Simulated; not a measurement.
# Ga2B6Mo2, PBE: a self-consistent calculation at fixed positions

Program: an electronic-structure code (development build), plane waves with its own PAW datasets. The cell is a known structure type with other elements put in, at an estimated volume. It was generated, and needn't be a real material.

## Input

Lengths are in Å, energies in eV and positions fractional. Keys for the starting density, mixing and convergence are left out.

```yaml
crystal:
  lattice:
    - [6.482839, 0.0, 0.0]
    - [0.0, 3.008744, 0.0]
    - [-1.035937, 0.0, 5.046675]
  atoms:
    - { symbol: Ga, position: [0.2909, 0.25, 0.8236] }
    - { symbol: Ga, position: [0.7091, 0.75, 0.1764] }
    - { symbol: B, position: [0.992, 0.25, 0.41] }
    - { symbol: B, position: [0.008, 0.75, 0.59] }
    - { symbol: Mo, position: [0.7783, 0.25, 0.6903] }
    - { symbol: Mo, position: [0.2217, 0.75, 0.3097] }
    - { symbol: B, position: [0.996, 0.25, 0.085] }
    - { symbol: B, position: [0.004, 0.75, 0.915] }
    - { symbol: B, position: [0.475, 0.25, 0.416] }
    - { symbol: B, position: [0.525, 0.75, 0.584] }
kpoints:
  mp_grid: { grid: [3, 6, 4], shift: [0.0, 0.0, 0.0] }
magnetization:
  spin_polarized: false
scf:
  occupations: { method: fermi_dirac, width: 0.0122 }
  lower_state_search: "off"
hamiltonian:
  pseudopotentials: { kind: paw }
  xc: pbe
basis:
  ecutwfc: 420
```

## Result

- Free energy: -18412.0430 eV per cell, -1841.2043 eV per atom (its zero depends on the PAW datasets)
- Energy extrapolated to zero smearing: -18412.0414 eV per cell
- Valence electrons: 72
- k-points at the start of the run: 28
- Spin: not polarised

Electrons near each atom are the smooth valence density's integral over a sphere (radii in Å: Ga 1.40, B 1.15, Mo 1.40). The spheres may overlap, only waves up to 11 Å⁻¹ are summed, and the values aren't ionic charges.

| Atom | Electrons |
|---|---|
| Ga 1 | 12.03 |
| Ga 2 | 12.03 |
| B 3 | 3.60 |
| B 4 | 3.60 |
| Mo 5 | 13.34 |
| Mo 6 | 13.34 |
| B 7 | 3.59 |
| B 8 | 3.59 |
| B 9 | 3.32 |
| B 10 | 3.32 |

Long-wave Fourier components of the smooth valence density, as its integral over the cell times exp(-iG·r), in electrons:

| h k l | d, Å | Re | Im |
|---|---|---|---|
| 1 0 0 | 6.350 | 3.41 | 0.00 |
| 0 0 1 | 5.047 | -2.11 | 0.00 |
| 1 0 -1 | 4.406 | 0.66 | 0.00 |
| 1 0 1 | 3.613 | -0.11 | 0.00 |
| 2 0 0 | 3.175 | -22.5 | 0.00 |
| 2 0 -1 | 2.970 | 8.40 | 0.00 |
| 1 1 0 | 2.719 | -3.11 | 0.00 |
| 1 -1 0 | 2.719 | 3.11 | 0.00 |
| 0 1 1 | 2.584 | 23.4 | 0.00 |
| 0 1 -1 | 2.584 | -23.4 | 0.00 |
| 1 0 -2 | 2.526 | -19.7 | 0.00 |
| 0 0 2 | 2.523 | -16.0 | 0.00 |
| 1 1 -1 | 2.485 | -8.41 | 0.00 |
| 1 -1 -1 | 2.485 | 8.41 | 0.00 |

This state isn't known to be the ground state.
